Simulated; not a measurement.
# Tb2Mn2Si2, r2SCAN +U: a self-consistent calculation at fixed positions

Program: an electronic-structure code (development build), plane waves with its own PAW datasets. The cell is strained, with displaced atoms. It was generated, and needn't be a real material.

## Input

Lengths are in Å, energies in eV and positions fractional. Keys for the starting density, mixing and convergence are left out.

```yaml
crystal:
  lattice:
    - [4.001622, -0.040956, -0.133456]
    - [-0.040956, 4.122344, -0.076733]
    - [-0.237535, -0.136576, 7.466999]
  atoms:
    - { symbol: Tb, position: [0.966281, 0.512583, 0.653802], spin: 4.2 }
    - { symbol: Tb, position: [0.487396, 0.972528, 0.326511], spin: 4.2 }
    - { symbol: Mn, position: [0.008822, 0.025094, 0.00206], spin: 3.15 }
    - { symbol: Mn, position: [0.541477, 0.463297, 0.983077], spin: 3.15 }
    - { symbol: Si, position: [0.981157, 0.478022, 0.224961] }
    - { symbol: Si, position: [0.519042, 0.976401, 0.783884] }
  symmetry: { detect: false, time_reversal: true }
kpoints:
  mp_grid: { grid: [5, 5, 3], shift: [0.0, 0.0, 0.0] }
magnetization:
  spin_polarized: true
scf:
  occupations: { method: fermi_dirac, width: 0.1107 }
hamiltonian:
  pseudopotentials: { kind: paw }
  xc: r2scan
  hubbard:
    projectors: atomic
    sites:
      - { species: Mn, l: d, u_eff: 2.01 }
      - { species: Tb, l: f, u_eff: 6.97 }
basis:
  ecutwfc: 500
```

## Result

- Free energy: -29001.0112 eV per cell, -4833.5019 eV per atom (its zero depends on the PAW datasets)
- Energy extrapolated to zero smearing: -29000.9666 eV per cell
- Valence electrons: 76
- k-points at the start of the run: 38
- Spin: collinear
- Total spin moment of the cell: about 13.8 μB

Electrons near each atom are the smooth valence density's integral over a sphere (radii in Å: Tb 1.40, Mn 1.40, Si 1.40). The spheres may overlap, only waves up to 11 Å⁻¹ are summed, and the values aren't ionic charges. The spin moments are the program's own, from other spheres that don't overlap.

| Atom | Electrons | Spin moment, μB |
|---|---|---|
| Tb 1 | 16.69 | 6.29 |
| Tb 2 | 16.71 | 6.29 |
| Mn 3 | 14.33 | -3.86 |
| Mn 4 | 14.32 | 3.92 |
| Si 5 | 3.49 | -0.05 |
| Si 6 | 3.53 | -0.06 |

Long-wave Fourier components of the smooth valence density, as its integral over the cell times exp(-iG·r), in electrons:

| h k l | d, Å | Re | Im |
|---|---|---|---|
| 0 0 1 | 7.451 | 11.4 | 0.16 |
| 0 1 0 | 4.120 | 0.02 | -1.12 |
| 1 0 0 | 3.995 | 0.12 | 4.74 |
| 0 0 2 | 3.725 | 7.07 | 0.81 |
| 0 1 -1 | 3.664 | 0.95 | 14.1 |
| 1 0 -1 | 3.621 | 2.66 | -16.0 |
| 0 1 1 | 3.549 | 2.67 | -25.9 |
| 1 0 1 | 3.428 | -4.21 | 18.2 |
| 1 -1 0 | 2.900 | -4.70 | -5.61 |
| 1 1 0 | 2.837 | -3.46 | -6.83 |
| 1 0 -2 | 2.818 | 0.66 | 23.2 |
| 0 1 -2 | 2.817 | -1.52 | -22.5 |
| 1 -1 -1 | 2.722 | 24.8 | -4.11 |
| 1 1 -1 | 2.718 | 30.9 | -1.72 |

This state isn't known to be the ground state. An open f shell has many self-consistent states, and a run often ends in a higher one.
